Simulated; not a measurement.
# Al2Si2Na2, PBE: a self-consistent calculation at fixed positions

Program: an electronic-structure code (development build), plane waves with its own PAW datasets. The cell matches entry 7221265 of the Crystallography Open Database, at 1.028 times its volume per atom.

## Input

Lengths are in Å, energies in eV and positions fractional. Keys for the starting density, mixing and convergence are left out.

```yaml
crystal:
  lattice:
    - [4.173803, 0.0, 0.0]
    - [0.0, 4.173803, 0.0]
    - [0.0, 0.0, 7.448245]
  atoms:
    - { symbol: Al, position: [0.75, 0.25, 0.0] }
    - { symbol: Al, position: [0.25, 0.75, 0.0] }
    - { symbol: Si, position: [0.25, 0.25, 0.223] }
    - { symbol: Si, position: [0.75, 0.75, 0.777] }
    - { symbol: Na, position: [0.25, 0.25, 0.622] }
    - { symbol: Na, position: [0.75, 0.75, 0.378] }
kpoints:
  mp_grid: { grid: [4, 4, 3], shift: [0.5, 0.5, 0.5] }
magnetization:
  spin_polarized: false
scf:
  occupations: { method: fermi_dirac }
  lower_state_search: "off"
hamiltonian:
  pseudopotentials: { kind: paw }
  xc: pbe
basis:
  ecutwfc: 420
```

## Result

- Free energy: -5320.0349 eV per cell, -886.6725 eV per atom (its zero depends on the PAW datasets)
- Energy extrapolated to zero smearing: -5320.0290 eV per cell
- Valence electrons: 32
- k-points at the start of the run: 6
- Spin: not polarised

Electrons near each atom are the smooth valence density's integral over a sphere (radii in Å: Al 1.40, Si 1.40, Na 1.40). The spheres may overlap, only waves up to 11 Å⁻¹ are summed, and the values aren't ionic charges.

| Atom | Electrons |
|---|---|
| Al 1 | 2.02 |
| Al 2 | 2.02 |
| Si 3 | 3.22 |
| Si 4 | 3.22 |
| Na 5 | 8.27 |
| Na 6 | 8.27 |

Long-wave Fourier components of the smooth valence density, as its integral over the cell times exp(-iG·r), in electrons:

| h k l | d, Å | Re | Im |
|---|---|---|---|
| 0 0 1 | 7.448 | -6.31 | 0.00 |
| 0 0 2 | 3.724 | -0.99 | 0.00 |
| 0 1 1 | 3.641 | 6.43 | 0.00 |
| 0 1 -1 | 3.641 | -6.43 | 0.00 |
| 1 0 1 | 3.641 | 6.43 | 0.00 |
| 1 0 -1 | 3.641 | -6.43 | 0.00 |
| 1 1 0 | 2.951 | -14.4 | 0.00 |
| 1 -1 0 | 2.951 | 14.4 | 0.00 |
| 0 1 2 | 2.779 | -13.4 | 0.00 |
| 0 1 -2 | 2.779 | 13.4 | 0.00 |
| 1 0 2 | 2.779 | -13.4 | 0.00 |
| 1 0 -2 | 2.779 | 13.4 | 0.00 |
| 1 1 1 | 2.744 | 9.55 | 0.00 |
| 1 1 -1 | 2.744 | 9.55 | 0.00 |

This state isn't known to be the ground state.
